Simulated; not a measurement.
# Na2O4Cu2, r2SCAN +U: a self-consistent calculation at fixed positions

Program: an electronic-structure code (development build), plane waves with its own PAW datasets. The cell matches entry 1529687 of the Crystallography Open Database, at 0.994 times its volume per atom.

## Input

Lengths are in Å, energies in eV and positions fractional. Keys for the starting density, mixing and convergence are left out.

```yaml
crystal:
  lattice:
    - [6.3384959, 0.0, 0.0]
    - [6.28482348, -1.37095223, -5.23328106]
    - [6.28482348, 1.37095223, -5.23328106]
  atoms:
    - { symbol: Na, position: [0.25, 0.25, 0.25] }
    - { symbol: Na, position: [0.75, 0.75, 0.75] }
    - { symbol: O, position: [0.22205, 0.11135, 0.11135] }
    - { symbol: O, position: [0.72205, 0.61135, 0.61135] }
    - { symbol: O, position: [0.27795, 0.38865, 0.38865] }
    - { symbol: O, position: [0.77795, 0.88865, 0.88865] }
    - { symbol: Cu, position: [0.0, 0.0, 0.0] }
    - { symbol: Cu, position: [0.5, 0.5, 0.5] }
kpoints:
  mp_grid: { grid: [5, 7, 7], shift: [0.0, 0.0, 0.0] }
magnetization:
  spin_polarized: true
scf:
  occupations: { method: tetrahedron }
hamiltonian:
  pseudopotentials: { kind: paw }
  xc: r2scan
  hubbard:
    projectors: all-electron-ortho-atomic
    sites: [{ species: Cu, l: d, u_eff: 1.16 }]
basis:
  ecutwfc: 500
```

## Result

- Free energy: -18512.2435 eV per cell, -2314.0304 eV per atom (its zero depends on the PAW datasets)
- Valence electrons: 80
- k-points at the start of the run: 72
- Spin: collinear, with every site's spin moment under 0.01 μB

Electrons near each atom are the smooth valence density's integral over a sphere (radii in Å: Na 1.40, O 0.95, Cu 1.40). The spheres may overlap, only waves up to 11 Å⁻¹ are summed, and the values aren't ionic charges.

| Atom | Electrons |
|---|---|
| Na 1 | 8.44 |
| Na 2 | 8.44 |
| O 3 | 5.67 |
| O 4 | 5.67 |
| O 5 | 5.67 |
| O 6 | 5.67 |
| Cu 7 | 19.83 |
| Cu 8 | 19.83 |

Long-wave Fourier components of the smooth valence density, as its integral over the cell times exp(-iG·r), in electrons:

| h k l | d, Å | Re | Im |
|---|---|---|---|
| 0 1 1 | 5.233 | 22.0 | 0.00 |
| 2 2 2 | 3.169 | 30.0 | 0.00 |
| 2 1 1 | 2.723 | 31.8 | 0.00 |
| 2 3 3 | 2.699 | 52.5 | 0.00 |
| 0 2 2 | 2.617 | 24.1 | 0.00 |
| 1 0 1 | 2.449 | 6.18 | 0.00 |
| 1 1 0 | 2.449 | 6.18 | 0.00 |
| 1 1 2 | 2.445 | 23.8 | 0.00 |
| 1 2 1 | 2.445 | 23.8 | 0.00 |
| 1 0 -1 | 2.045 | 43.7 | 0.00 |
| 1 -1 0 | 2.045 | 43.7 | 0.00 |
| 1 2 3 | 2.037 | 14.5 | 0.00 |
| 1 3 2 | 2.037 | 14.5 | 0.00 |
| 2 0 0 | 2.028 | 0.72 | 0.00 |

This state isn't known to be the ground state.
